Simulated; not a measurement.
# In2Sb6, PBE: a self-consistent calculation at fixed positions

Program: an electronic-structure code (development build), plane waves with its own PAW datasets. The cell is a known structure type with other elements put in, at an estimated volume. It was generated, and needn't be a real material.

## Input

Lengths are in Å, energies in eV and positions fractional. Keys for the starting density, mixing and convergence are left out.

```yaml
crystal:
  lattice:
    - [4.066984, 2.348075, 3.8197]
    - [-4.066984, 2.348075, 3.8197]
    - [0.0, -4.696149, 3.8197]
  atoms:
    - { symbol: In, position: [0.269, 0.269, 0.269] }
    - { symbol: In, position: [0.731, 0.731, 0.731] }
    - { symbol: Sb, position: [0.797, 0.252, 0.797] }
    - { symbol: Sb, position: [0.797, 0.797, 0.252] }
    - { symbol: Sb, position: [0.252, 0.797, 0.797] }
    - { symbol: Sb, position: [0.203, 0.748, 0.203] }
    - { symbol: Sb, position: [0.748, 0.203, 0.203] }
    - { symbol: Sb, position: [0.203, 0.203, 0.748] }
kpoints:
  mp_grid: { grid: [3, 3, 3], shift: [0.0, 0.0, 0.0] }
magnetization:
  spin_polarized: false
scf:
  occupations: { method: fermi_dirac }
  lower_state_search: "off"
hamiltonian:
  pseudopotentials: { kind: paw }
  xc: pbe
basis:
  ecutwfc: 420
```

## Result

- Free energy: -50096.9431 eV per cell, -6262.1179 eV per atom (its zero depends on the PAW datasets)
- Energy extrapolated to zero smearing: -50096.8994 eV per cell
- Valence electrons: 116
- k-points at the start of the run: 6
- Spin: not polarised

Electrons near each atom are the smooth valence density's integral over a sphere (radii in Å: In 1.40, Sb 1.40). The spheres may overlap, only waves up to 11 Å⁻¹ are summed, and the values aren't ionic charges.

| Atom | Electrons |
|---|---|
| In 1 | 11.42 |
| In 2 | 11.42 |
| Sb 3 | 13.50 |
| Sb 4 | 13.50 |
| Sb 5 | 13.50 |
| Sb 6 | 13.50 |
| Sb 7 | 13.50 |
| Sb 8 | 13.50 |

Long-wave Fourier components of the smooth valence density, as its integral over the cell times exp(-iG·r), in electrons:

| h k l | d, Å | Re | Im |
|---|---|---|---|
| 0 0 1 | 6.001 | 11.9 | 0.00 |
| 0 1 0 | 6.001 | 11.9 | 0.00 |
| 1 0 0 | 6.001 | 11.9 | 0.00 |
| 1 1 0 | 4.445 | 5.56 | 0.00 |
| 0 1 1 | 4.445 | 5.56 | 0.00 |
| 1 0 1 | 4.445 | 5.56 | 0.00 |
| 1 -1 0 | 4.067 | -1.43 | 0.00 |
| 0 1 -1 | 4.067 | -1.43 | 0.00 |
| 1 0 -1 | 4.067 | -1.43 | 0.00 |
| 1 1 1 | 3.820 | 42.1 | 0.00 |
| 1 -1 1 | 3.367 | -13.1 | 0.00 |
| 1 -1 -1 | 3.367 | -13.1 | 0.00 |
| 1 1 -1 | 3.367 | -13.1 | 0.00 |
| 0 0 2 | 3.001 | -62.1 | 0.00 |

This state isn't known to be the ground state.
